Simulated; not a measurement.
# Cu2F2, B3LYP: a self-consistent calculation at fixed positions

Program: an electronic-structure code (development build), plane waves with its own PAW datasets. The cell is a known structure type with other elements put in, at an estimated volume. It was generated, and needn't be a real material.

## Input

Lengths are in Å, energies in eV and positions fractional. Keys for the starting density, mixing and convergence are left out.

```yaml
crystal:
  lattice:
    - [2.45656289, 1.79518235, 0.0]
    - [2.45656289, -1.79518235, 0.0]
    - [0.90162519, 0.0, -5.30093303]
  atoms:
    - { symbol: Cu, position: [0.4968, 0.0032, 0.0], spin: 1.0 }
    - { symbol: Cu, position: [0.0032, 0.4968, 0.5], spin: 1.0 }
    - { symbol: F, position: [0.4056, 0.5714, 0.7463] }
    - { symbol: F, position: [0.5714, 0.4056, 0.2463] }
kpoints:
  mp_grid: { grid: [4, 4, 2], shift: [0, 0, 0] }
magnetization:
  spin_polarized: true
scf:
  occupations: { method: fermi_dirac, width: 0.0399 }
hamiltonian:
  pseudopotentials: { kind: paw }
  xc: b3lyp
basis:
  ecutwfc: 420
```

## Result

The hybrid ran on the mesh above. Its free energy and density were then corrected to a 6×6×4 mesh, by adding the change that a BLYP run showed between the two meshes.

- Free energy: -14884.6629 eV per cell, -3721.1657 eV per atom (its zero depends on the PAW datasets)
- Valence electrons: 52
- k-points at the start of the run: 14
- Spin: collinear, with every site's spin moment under 0.01 μB

Electrons near each atom are the smooth valence density's integral over a sphere (radii in Å: Cu 1.40, F 0.96). The spheres may overlap, only waves up to 11 Å⁻¹ are summed, and the values aren't ionic charges.

| Atom | Electrons |
|---|---|
| Cu 1 | 18.62 |
| Cu 2 | 18.62 |
| F 3 | 6.78 |
| F 4 | 6.78 |

Long-wave Fourier components of the smooth valence density, as its integral over the cell times exp(-iG·r), in electrons:

| h k l | d, Å | Re | Im |
|---|---|---|---|
| 0 1 0 | 2.884 | -9.22 | -1.25 |
| 1 0 0 | 2.884 | -9.22 | -1.25 |
| 0 0 2 | 2.651 | 17.5 | -0.47 |
| 0 1 1 | 2.647 | 22.6 | -0.48 |
| 1 0 1 | 2.647 | -22.6 | 0.48 |
| 0 1 -1 | 2.434 | 31.2 | 0.23 |
| 1 0 -1 | 2.434 | -31.2 | -0.23 |
| 1 1 0 | 2.422 | -16.9 | 1.37 |
| 0 1 2 | 2.057 | 7.12 | 0.37 |
| 1 0 2 | 2.057 | 7.12 | 0.37 |
| 1 1 2 | 1.959 | -30.5 | -1.47 |
| 0 1 -2 | 1.861 | 6.43 | -0.28 |
| 1 0 -2 | 1.861 | 6.43 | -0.28 |
| 1 -1 0 | 1.795 | -17.6 | 0.00 |

This state isn't known to be the ground state.
